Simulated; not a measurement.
# Mn2Ag2Fe2O8, r2SCAN: a self-consistent calculation at fixed positions

Program: an electronic-structure code (development build), plane waves with its own PAW datasets. The cell is a known structure type with other elements put in, at an estimated volume. It was generated, and needn't be a real material.

## Input

Lengths are in Å, energies in eV and positions fractional. Keys for the starting density, mixing and convergence are left out.

```yaml
crystal:
  lattice:
    - [0.0, 5.25575878, 0.0]
    - [4.68741425, -2.62787939, 0.0]
    - [0.53402541, 0.0, -6.69437327]
  atoms:
    - { symbol: Mn, position: [0.0005, 0.0, 0.5] }
    - { symbol: Mn, position: [0.9999, 0.0, 0.0] }
    - { symbol: Ag, position: [0.63863, 0.27806, 0.24478] }
    - { symbol: Ag, position: [0.36057, 0.72194, 0.75522] }
    - { symbol: Fe, position: [0.68256, 0.37192, 0.7516] }
    - { symbol: Fe, position: [0.31064, 0.62808, 0.2484] }
    - { symbol: O, position: [0.341, 0.282, 0.7685] }
    - { symbol: O, position: [0.059, 0.718, 0.2315] }
    - { symbol: O, position: [0.9223, 0.735, 0.738] }
    - { symbol: O, position: [0.1873, 0.265, 0.262] }
    - { symbol: O, position: [0.4965, 0.751, 0.4481] }
    - { symbol: O, position: [0.7455, 0.249, 0.5519] }
    - { symbol: O, position: [0.7728, 0.2396, 0.949] }
    - { symbol: O, position: [0.5332, 0.7604, 0.051] }
kpoints:
  mp_grid: { grid: [4, 4, 3], shift: [0.0, 0.0, 0.5] }
magnetization:
  spin_polarized: false
scf:
  occupations: { method: methfessel_paxton, width: 0.0826 }
  lower_state_search: "off"
hamiltonian:
  pseudopotentials: { kind: paw }
  xc: r2scan
basis:
  ecutwfc: 500
```

## Result

- Free energy: -36521.4037 eV per cell, -2608.6717 eV per atom (its zero depends on the PAW datasets)
- Energy extrapolated to zero smearing: -36521.4049 eV per cell
- Valence electrons: 148
- k-points at the start of the run: 17
- Spin: not polarised

Electrons near each atom are the smooth valence density's integral over a sphere (radii in Å: Mn 1.40, Ag 1.40, Fe 1.40, O 0.95). The spheres may overlap, only waves up to 11 Å⁻¹ are summed, and the values aren't ionic charges.

| Atom | Electrons |
|---|---|
| Mn 1 | 14.24 |
| Mn 2 | 14.08 |
| Ag 3 | 18.06 |
| Ag 4 | 18.06 |
| Fe 5 | 18.96 |
| Fe 6 | 18.96 |
| O 7 | 5.76 |
| O 8 | 5.76 |
| O 9 | 5.73 |
| O 10 | 5.73 |
| O 11 | 5.73 |
| O 12 | 5.73 |
| O 13 | 5.75 |
| O 14 | 5.75 |

Long-wave Fourier components of the smooth valence density, as its integral over the cell times exp(-iG·r), in electrons:

| h k l | d, Å | Re | Im |
|---|---|---|---|
| 0 0 1 | 6.694 | 1.91 | 0.00 |
| 0 1 0 | 4.673 | -1.59 | 0.00 |
| 1 0 0 | 4.581 | -6.93 | 2.48 |
| 1 -1 0 | 4.581 | -6.93 | 2.48 |
| 0 1 1 | 3.983 | -4.42 | 0.00 |
| 1 0 1 | 3.851 | -8.32 | -1.38 |
| 1 -1 -1 | 3.851 | -8.32 | -1.38 |
| 1 0 -1 | 3.714 | 8.19 | 2.44 |
| 1 -1 1 | 3.714 | 8.19 | 2.44 |
| 0 1 -1 | 3.696 | 4.28 | 0.00 |
| 0 0 2 | 3.347 | -32.5 | 0.00 |
| 0 1 2 | 2.830 | 44.0 | 0.00 |
| 1 0 2 | 2.754 | 32.9 | 12.9 |
| 1 -1 -2 | 2.754 | 32.9 | 12.9 |

This state isn't known to be the ground state.
